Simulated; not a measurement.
# S8Mg2Sc4, r2SCAN: a self-consistent calculation at fixed positions

Program: an electronic-structure code (development build), plane waves with its own PAW datasets. The cell is strained, with displaced atoms. It was generated, and needn't be a real material.

## Input

Lengths are in Å, energies in eV and positions fractional. Keys for the starting density, mixing and convergence are left out.

```yaml
crystal:
  lattice:
    - [-0.088229, 5.5835, 5.494195]
    - [5.441525, 0.135758, 5.270207]
    - [5.433016, 5.351003, 0.144267]
  atoms:
    - { symbol: S, position: [0.386763, 0.363605, 0.422467] }
    - { symbol: S, position: [0.442613, 0.835965, 0.854503] }
    - { symbol: S, position: [0.359821, 0.421535, 0.83321] }
    - { symbol: S, position: [0.839515, 0.402673, 0.867917] }
    - { symbol: S, position: [0.842928, 0.398078, 0.394582] }
    - { symbol: S, position: [0.874299, 0.833207, 0.880521] }
    - { symbol: S, position: [0.403585, 0.873119, 0.343083] }
    - { symbol: S, position: [0.875144, 0.888598, 0.368432] }
    - { symbol: Mg, position: [0.958284, 0.00869, 0.011982] }
    - { symbol: Mg, position: [0.254939, 0.214646, 0.288887] }
    - { symbol: Sc, position: [0.615698, 0.628967, 0.63742] }
    - { symbol: Sc, position: [0.134123, 0.609728, 0.651813] }
    - { symbol: Sc, position: [0.65859, 0.593251, 0.125569] }
    - { symbol: Sc, position: [0.621894, 0.147306, 0.622741] }
kpoints:
  mp_grid: { grid: [3, 3, 3], shift: [0.5, 0.0, 0.5] }
magnetization:
  spin_polarized: false
scf:
  occupations: { method: fermi_dirac }
  lower_state_search: "off"
hamiltonian:
  pseudopotentials: { kind: paw }
  xc: r2scan
basis:
  ecutwfc: 500
```

## Result

- Free energy: -19687.6988 eV per cell, -1406.2642 eV per atom (its zero depends on the PAW datasets)
- Energy extrapolated to zero smearing: -19687.6988 eV per cell
- Valence electrons: 112
- k-points at the start of the run: 14
- Spin: not polarised

Electrons near each atom are the smooth valence density's integral over a sphere (radii in Å: S 1.32, Mg 1.40, Sc 1.40). The spheres may overlap, only waves up to 11 Å⁻¹ are summed, and the values aren't ionic charges.

| Atom | Electrons |
|---|---|
| S 1 | 5.48 |
| S 2 | 5.46 |
| S 3 | 5.56 |
| S 4 | 5.52 |
| S 5 | 5.48 |
| S 6 | 5.50 |
| S 7 | 5.47 |
| S 8 | 5.42 |
| Mg 9 | 9.12 |
| Mg 10 | 9.02 |
| Sc 11 | 9.65 |
| Sc 12 | 9.61 |
| Sc 13 | 9.60 |
| Sc 14 | 9.52 |

Long-wave Fourier components of the smooth valence density, as the integral over the cell of the density times exp(-iG·r), in electrons:

| h k l | d, Å | Re | Im |
|---|---|---|---|
| 1 0 0 | 6.441 | -7.65 | 10.9 |
| 1 1 1 | 6.305 | -7.17 | -3.71 |
| 0 1 0 | 6.088 | -8.10 | 4.78 |
| 0 0 1 | 6.077 | -6.75 | 7.15 |
| 0 1 1 | 5.480 | -2.70 | -1.81 |
| 1 0 1 | 5.389 | 5.57 | 3.43 |
| 1 1 0 | 5.300 | -0.14 | -0.08 |
| 2 1 1 | 3.915 | 15.3 | 4.19 |
| 1 -1 0 | 3.876 | 15.3 | -1.41 |
| 1 0 -1 | 3.837 | 15.4 | 7.88 |
| 1 1 2 | 3.810 | 15.4 | -2.55 |
| 1 2 1 | 3.784 | 15.5 | 3.21 |
| 0 1 -1 | 3.656 | 14.6 | 12.2 |
| 1 -1 -1 | 3.340 | 18.9 | 17.5 |

This state isn't known to be the ground state.
